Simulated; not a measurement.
# IrAs, PBE +U: a self-consistent calculation at fixed positions

Program: an electronic-structure code (development build), plane waves with its own PAW datasets. The cell is a known structure type with other elements put in, at an estimated volume. It was generated, and needn't be a real material.

## Input

Lengths are in Å, energies in eV and positions fractional. Keys for the starting density, mixing and convergence are left out.

```yaml
crystal:
  lattice:
    - [0.0, 2.88950279, 2.88950279]
    - [2.88950279, 0.0, 2.88950279]
    - [2.88950279, 2.88950279, 0.0]
  atoms:
    - { symbol: Ir, position: [0.0, 0.0, 0.0], spin: 4.0 }
    - { symbol: As, position: [0.25, 0.25, 0.25] }
kpoints:
  mp_grid: { grid: [5, 5, 5], shift: [0.0, 0.0, 0.0] }
magnetization:
  spin_polarized: true
scf:
  occupations: { method: fermi_dirac, width: 0.0107 }
hamiltonian:
  pseudopotentials: { kind: paw }
  xc: pbe
  hubbard:
    projectors: all-electron-ortho-atomic
    sites: [{ species: Ir, l: d, u_eff: 1.23 }]
basis:
  ecutwfc: 420
```

## Result

- Free energy: -16790.1639 eV per cell, -8395.0819 eV per atom (its zero depends on the PAW datasets)
- Energy extrapolated to zero smearing: -16790.1633 eV per cell
- Valence electrons: 32
- k-points at the start of the run: 10
- Spin: collinear, with every site's spin moment under 0.01 μB

Electrons near each atom are the smooth valence density's integral over a sphere (radii in Å: Ir 1.40, As 1.40). The spheres may overlap, only waves up to 11 Å⁻¹ are summed, and the values aren't ionic charges.

| Atom | Electrons |
|---|---|
| Ir 1 | 15.88 |
| As 2 | 14.15 |

Eigenvalues of the Hubbard occupation matrices (spin up; spin down):

- Ir 1 5d: 0.75 0.75 0.75 0.90 0.90; 0.75 0.75 0.75 0.90 0.90

Long-wave Fourier components of the smooth valence density, as its integral over the cell times exp(-iG·r), in electrons:

| h k l | d, Å | Re | Im |
|---|---|---|---|
| 0 0 1 | 3.337 | 10.9 | -10.6 |
| 0 1 0 | 3.337 | 10.9 | -10.6 |
| 1 0 0 | 3.337 | 10.9 | -10.6 |
| 1 1 1 | 3.337 | 10.9 | 10.6 |
| 0 1 1 | 2.889 | -0.15 | 0.00 |
| 1 0 1 | 2.889 | -0.15 | 0.00 |
| 1 1 0 | 2.889 | -0.15 | 0.00 |
| 0 1 -1 | 2.043 | 13.2 | 0.00 |
| 1 0 -1 | 2.043 | 13.2 | 0.00 |
| 1 1 2 | 2.043 | 13.2 | 0.00 |
| 1 2 1 | 2.043 | 13.2 | 0.00 |
| 1 -1 0 | 2.043 | 13.2 | 0.00 |
| 2 1 1 | 2.043 | 13.2 | 0.00 |
| 0 1 2 | 1.742 | 4.27 | 6.09 |

This state isn't known to be the ground state.
